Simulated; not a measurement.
# Cd2Cr4S8, PBE: a self-consistent calculation at fixed positions

Program: an electronic-structure code (development build), plane waves with its own PAW datasets. The cell is a known structure type with other elements put in, then strained and with its atoms displaced. It was generated, and needn't be a real material.

## Input

Lengths are in Å, energies in eV and positions fractional. Keys for the starting density, mixing and convergence are left out.

```yaml
crystal:
  lattice:
    - [0.037674, 5.04859, 5.191829]
    - [5.233655, -0.039964, 5.269467]
    - [5.166995, 5.059568, 0.026696]
  atoms:
    - { symbol: Cd, position: [0.998331, 0.979097, 0.029116] }
    - { symbol: Cd, position: [0.246576, 0.249453, 0.266616] }
    - { symbol: Cr, position: [0.597262, 0.630239, 0.615802] }
    - { symbol: Cr, position: [0.066627, 0.618053, 0.60838] }
    - { symbol: Cr, position: [0.642756, 0.64133, 0.063327] }
    - { symbol: Cr, position: [0.604079, 0.143865, 0.649547] }
    - { symbol: S, position: [0.37157, 0.372411, 0.406014] }
    - { symbol: S, position: [0.399321, 0.861658, 0.858359] }
    - { symbol: S, position: [0.405778, 0.370641, 0.802539] }
    - { symbol: S, position: [0.876425, 0.401694, 0.875317] }
    - { symbol: S, position: [0.841325, 0.438692, 0.383423] }
    - { symbol: S, position: [0.884202, 0.880509, 0.814099] }
    - { symbol: S, position: [0.368111, 0.85845, 0.377552] }
    - { symbol: S, position: [0.872838, 0.884411, 0.359811] }
kpoints:
  mp_grid: { grid: [3, 3, 3], shift: [0.5, 0.0, 0.0] }
magnetization:
  spin_polarized: false
scf:
  occupations: { method: fermi_dirac }
  lower_state_search: "off"
hamiltonian:
  pseudopotentials: { kind: paw }
  xc: pbe
basis:
  ecutwfc: 420
```

## Result

- Free energy: -37236.7878 eV per cell, -2659.7706 eV per atom (its zero depends on the PAW datasets)
- Energy extrapolated to zero smearing: -37236.4284 eV per cell
- Valence electrons: 144
- k-points at the start of the run: 14
- Spin: not polarised

Electrons near each atom are the smooth valence density's integral over a sphere (radii in Å: Cd 1.40, Cr 1.40, S 1.32). The spheres may overlap, only waves up to 11 Å⁻¹ are summed, and the values aren't ionic charges.

| Atom | Electrons |
|---|---|
| Cd 1 | 19.33 |
| Cd 2 | 18.95 |
| Cr 3 | 13.36 |
| Cr 4 | 13.47 |
| Cr 5 | 13.26 |
| Cr 6 | 13.64 |
| S 7 | 5.43 |
| S 8 | 5.45 |
| S 9 | 5.58 |
| S 10 | 5.52 |
| S 11 | 5.39 |
| S 12 | 5.37 |
| S 13 | 5.32 |
| S 14 | 5.88 |

Long-wave Fourier components of the smooth valence density, as its integral over the cell times exp(-iG·r), in electrons:

| h k l | d, Å | Re | Im |
|---|---|---|---|
| 0 1 0 | 6.024 | -1.89 | 4.30 |
| 1 1 1 | 5.962 | 3.49 | -4.99 |
| 0 0 1 | 5.923 | -3.52 | 3.49 |
| 1 0 0 | 5.906 | 0.23 | 3.26 |
| 1 1 0 | 5.216 | -6.10 | 1.51 |
| 0 1 1 | 5.181 | 4.32 | -0.22 |
| 1 0 1 | 5.074 | -4.98 | -3.00 |
| 1 2 1 | 3.713 | 28.5 | 6.91 |
| 0 1 -1 | 3.655 | 30.1 | 9.50 |
| 1 0 -1 | 3.640 | 31.2 | 13.1 |
| 1 -1 0 | 3.635 | 31.1 | -7.53 |
| 2 1 1 | 3.619 | 34.3 | -12.1 |
| 1 1 2 | 3.615 | 30.4 | -15.8 |
| 1 2 0 | 3.163 | 35.1 | 28.7 |

This state isn't known to be the ground state.
